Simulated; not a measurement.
# Ba6Cl4Ge4, PBE: a self-consistent calculation at fixed positions

Program: an electronic-structure code (development build), plane waves with its own PAW datasets. The cell is a slab in vacuum. It was generated, and needn't be a real material.

## Input

Lengths are in Å, energies in eV and positions fractional. Keys for the starting density, mixing and convergence are left out.

```yaml
crystal:
  lattice:
    - [4.245123, 0.0, 0.0]
    - [0.038817, 17.33045, 0.0]
    - [0.0, 0.0, 22.98312934]
  atoms:
    - { symbol: Ba, position: [0.740227, 0.099639, 0.51719463] }
    - { symbol: Ba, position: [0.251627, 0.252204, 0.41695479] }
    - { symbol: Cl, position: [0.748157, 0.377679, 0.4024864] }
    - { symbol: Cl, position: [0.253103, 0.969959, 0.52786108] }
    - { symbol: Cl, position: [0.753321, 0.264881, 0.50994781] }
    - { symbol: Cl, position: [0.260791, 0.083285, 0.41966805] }
    - { symbol: Ge, position: [0.75899, 0.372006, 0.48731719] }
    - { symbol: Ge, position: [0.252449, 0.977422, 0.44479377] }
    - { symbol: Ge, position: [0.755018, 0.664564, 0.43586063] }
    - { symbol: Ge, position: [0.250526, 0.683429, 0.49832876] }
    - { symbol: Ba, position: [0.756788, 0.546563, 0.58378105] }
    - { symbol: Ba, position: [0.258597, 0.288165, 0.5975136] }
    - { symbol: Ba, position: [0.755054, 0.854451, 0.53211265] }
    - { symbol: Ba, position: [0.247642, 0.493221, 0.40302021] }
kpoints:
  mp_grid: { grid: [4, 1, 1], shift: [0.0, 0.0, 0.0] }
magnetization:
  spin_polarized: false
scf:
  occupations: { method: fermi_dirac }
hamiltonian:
  pseudopotentials: { kind: paw }
  xc: pbe
basis:
  ecutwfc: 420
```

## Result

- Free energy: -57193.5913 eV per cell, -4085.2565 eV per atom (its zero depends on the PAW datasets)
- Energy extrapolated to zero smearing: -57193.3736 eV per cell
- Valence electrons: 144
- k-points at the start of the run: 3
- Spin: not polarised

Electrons near each atom are the smooth valence density's integral over a sphere (radii in Å: Ba 1.40, Cl 1.28, Ge 1.40). The spheres may overlap, only waves up to 11 Å⁻¹ are summed, and the values aren't ionic charges.

| Atom | Electrons |
|---|---|
| Ba 1 | 7.46 |
| Ba 2 | 7.48 |
| Cl 3 | 6.60 |
| Cl 4 | 6.65 |
| Cl 5 | 6.67 |
| Cl 6 | 6.57 |
| Ge 7 | 14.00 |
| Ge 8 | 14.01 |
| Ge 9 | 12.72 |
| Ge 10 | 12.77 |
| Ba 11 | 7.31 |
| Ba 12 | 7.39 |
| Ba 13 | 7.40 |
| Ba 14 | 7.39 |

Long-wave Fourier components of the smooth valence density, as its integral over the cell times exp(-iG·r), in electrons:

| h k l | d, Å | Re | Im |
|---|---|---|---|
| 0 0 1 | 22.983 | -131 | -14.1 |
| 0 1 0 | 17.330 | -9.05 | -11.7 |
| 0 1 1 | 13.837 | 4.71 | 10.2 |
| 0 1 -1 | 13.837 | 7.20 | 7.08 |
| 0 0 2 | 11.492 | 98.3 | 24.2 |
| 0 1 2 | 9.577 | 3.23 | -3.66 |
| 0 1 -2 | 9.577 | -0.47 | 1.15 |
| 0 2 0 | 8.665 | -0.09 | 0.11 |
| 0 2 1 | 8.108 | -1.11 | -4.01 |
| 0 2 -1 | 8.108 | 2.68 | 4.28 |
| 0 0 3 | 7.661 | -58.0 | -27.9 |
| 0 1 3 | 7.007 | -10.1 | -3.88 |
| 0 1 -3 | 7.007 | -7.14 | -8.64 |
| 0 2 2 | 6.919 | 1.09 | 6.03 |

This state isn't known to be the ground state.
